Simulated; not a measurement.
# Pd2S2La, a composed functional: a self-consistent calculation at fixed positions

Program: an electronic-structure code (development build), plane waves with its own PAW datasets. The cell is a known structure type with other elements put in, at an estimated volume. It was generated, and needn't be a real material.

## Input

Lengths are in Å, energies in eV and positions fractional. Keys for the starting density, mixing and convergence are left out.

```yaml
crystal:
  lattice:
    - [0.0, 4.401493, 0.0]
    - [4.401493, 0.0, 0.0]
    - [2.200747, 2.200747, -5.091702]
  atoms:
    - { symbol: Pd, position: [0.75, 0.25, 0.5] }
    - { symbol: Pd, position: [0.25, 0.75, 0.5] }
    - { symbol: S, position: [0.375, 0.375, 0.25] }
    - { symbol: S, position: [0.625, 0.625, 0.75] }
    - { symbol: La, position: [0.0, 0.0, 0.0] }
kpoints:
  mp_grid: { grid: [5, 5, 4], shift: [0.5, 0.5, 0.5] }
magnetization:
  spin_polarized: false
scf:
  occupations: { method: fermi_dirac, width: 0.1123 }
  lower_state_search: "off"
hamiltonian:
  pseudopotentials: { kind: paw }
  xc: { exchange: { rpbe: 0.5, b88: 0.5 }, correlation: lyp }
basis:
  ecutwfc: 420
```

## Result

- Free energy: -22043.6879 eV per cell, -4408.7376 eV per atom (its zero depends on the PAW datasets)
- Energy extrapolated to zero smearing: -22043.6367 eV per cell
- Valence electrons: 59
- k-points at the start of the run: 30
- Spin: not polarised

Electrons near each atom are the smooth valence density's integral over a sphere (radii in Å: Pd 1.40, S 1.32, La 1.40). The spheres may overlap, only waves up to 11 Å⁻¹ are summed, and the values aren't ionic charges.

| Atom | Electrons |
|---|---|
| Pd 1 | 17.34 |
| Pd 2 | 17.34 |
| S 3 | 5.39 |
| S 4 | 5.39 |
| La 5 | 8.13 |

Long-wave Fourier components of the smooth valence density, as its integral over the cell times exp(-iG·r), in electrons:

| h k l | d, Å | Re | Im |
|---|---|---|---|
| 0 0 1 | 5.092 | -23.4 | 0.00 |
| 0 1 0 | 4.040 | 0.53 | 0.00 |
| 0 1 1 | 4.040 | 0.53 | 0.00 |
| 1 0 0 | 4.040 | 0.53 | 0.00 |
| 1 0 1 | 4.040 | 0.53 | 0.00 |
| 1 1 1 | 3.112 | -14.2 | 0.00 |
| 1 -1 0 | 3.112 | -14.3 | 0.00 |
| 0 1 2 | 2.688 | 6.17 | 0.00 |
| 0 1 -1 | 2.688 | 6.16 | 0.00 |
| 1 0 2 | 2.688 | 6.17 | 0.00 |
| 1 0 -1 | 2.688 | 6.16 | 0.00 |
| 1 1 2 | 2.655 | 24.3 | 0.00 |
| 1 -1 1 | 2.655 | 24.3 | 0.00 |
| 1 -1 -1 | 2.655 | 24.3 | 0.00 |

This state isn't known to be the ground state.
